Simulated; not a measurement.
# SbFe2Na3O6, PBEsol: a self-consistent calculation at fixed positions

Program: an electronic-structure code (development build), plane waves with its own PAW datasets. The cell is strained, with displaced atoms. It was generated, and needn't be a real material.

## Input

Lengths are in Å, energies in eV and positions fractional. Keys for the starting density, mixing and convergence are left out.

```yaml
crystal:
  lattice:
    - [2.739589, 4.728786, 0.002597]
    - [2.761746, -4.74159, -0.00817]
    - [1.845001, -0.010557, -5.545325]
  atoms:
    - { symbol: Sb, position: [0.991569, 0.00789, 0.005423] }
    - { symbol: Fe, position: [0.648441, 0.322719, 0.007421] }
    - { symbol: Fe, position: [0.327444, 0.663814, 0.005308] }
    - { symbol: Na, position: [0.510488, 0.513057, 0.502628] }
    - { symbol: Na, position: [0.835415, 0.15706, 0.508302] }
    - { symbol: Na, position: [0.17116, 0.836111, 0.494477] }
    - { symbol: O, position: [0.615731, 0.91496, 0.219061] }
    - { symbol: O, position: [0.070393, 0.377469, 0.790697] }
    - { symbol: O, position: [0.372132, 0.054454, 0.802458] }
    - { symbol: O, position: [0.934865, 0.620665, 0.207645] }
    - { symbol: O, position: [0.735949, 0.7329, 0.797363] }
    - { symbol: O, position: [0.254708, 0.246418, 0.197981] }
kpoints:
  mp_grid: { grid: [4, 4, 3], shift: [0.5, 0.5, 0.5] }
magnetization:
  spin_polarized: false
scf:
  occupations: { method: fermi_dirac, width: 0.1118 }
  lower_state_search: "off"
hamiltonian:
  pseudopotentials: { kind: paw }
  xc: pbesol
basis:
  ecutwfc: 420
```

## Result

- Free energy: -23097.1911 eV per cell, -1924.7659 eV per atom (its zero depends on the PAW datasets)
- Energy extrapolated to zero smearing: -23097.0480 eV per cell
- Valence electrons: 110
- k-points at the start of the run: 24
- Spin: not polarised

Electrons near each atom are the smooth valence density's integral over a sphere (radii in Å: Sb 1.40, Fe 1.40, Na 1.40, O 0.95). The spheres may overlap, only waves up to 11 Å⁻¹ are summed, and the values aren't ionic charges.

| Atom | Electrons |
|---|---|
| Sb 1 | 13.64 |
| Fe 2 | 15.47 |
| Fe 3 | 15.48 |
| Na 4 | 8.45 |
| Na 5 | 8.40 |
| Na 6 | 8.40 |
| O 7 | 5.64 |
| O 8 | 5.63 |
| O 9 | 5.60 |
| O 10 | 5.60 |
| O 11 | 5.58 |
| O 12 | 5.64 |

Long-wave Fourier components of the smooth valence density, as its integral over the cell times exp(-iG·r), in electrons:

| h k l | d, Å | Re | Im |
|---|---|---|---|
| 0 0 1 | 5.543 | 26.0 | -1.40 |
| 1 -1 0 | 4.735 | 1.44 | 1.07 |
| 0 1 0 | 4.577 | 0.32 | 0.58 |
| 1 0 0 | 4.563 | -1.80 | -0.60 |
| 0 1 1 | 4.142 | -0.23 | -2.30 |
| 1 0 1 | 4.125 | -2.00 | -1.35 |
| 1 -1 -1 | 3.604 | -0.70 | -0.50 |
| 1 -1 1 | 3.596 | -2.36 | -0.44 |
| 0 1 -1 | 3.127 | -3.76 | -1.57 |
| 1 0 -1 | 3.125 | -3.65 | -1.60 |
| 0 0 2 | 2.772 | 27.5 | -2.01 |
| 0 1 2 | 2.732 | -4.24 | 0.11 |
| 1 0 2 | 2.726 | -3.52 | -0.73 |
| 1 1 1 | 2.715 | 9.84 | 2.45 |

This state isn't known to be the ground state.
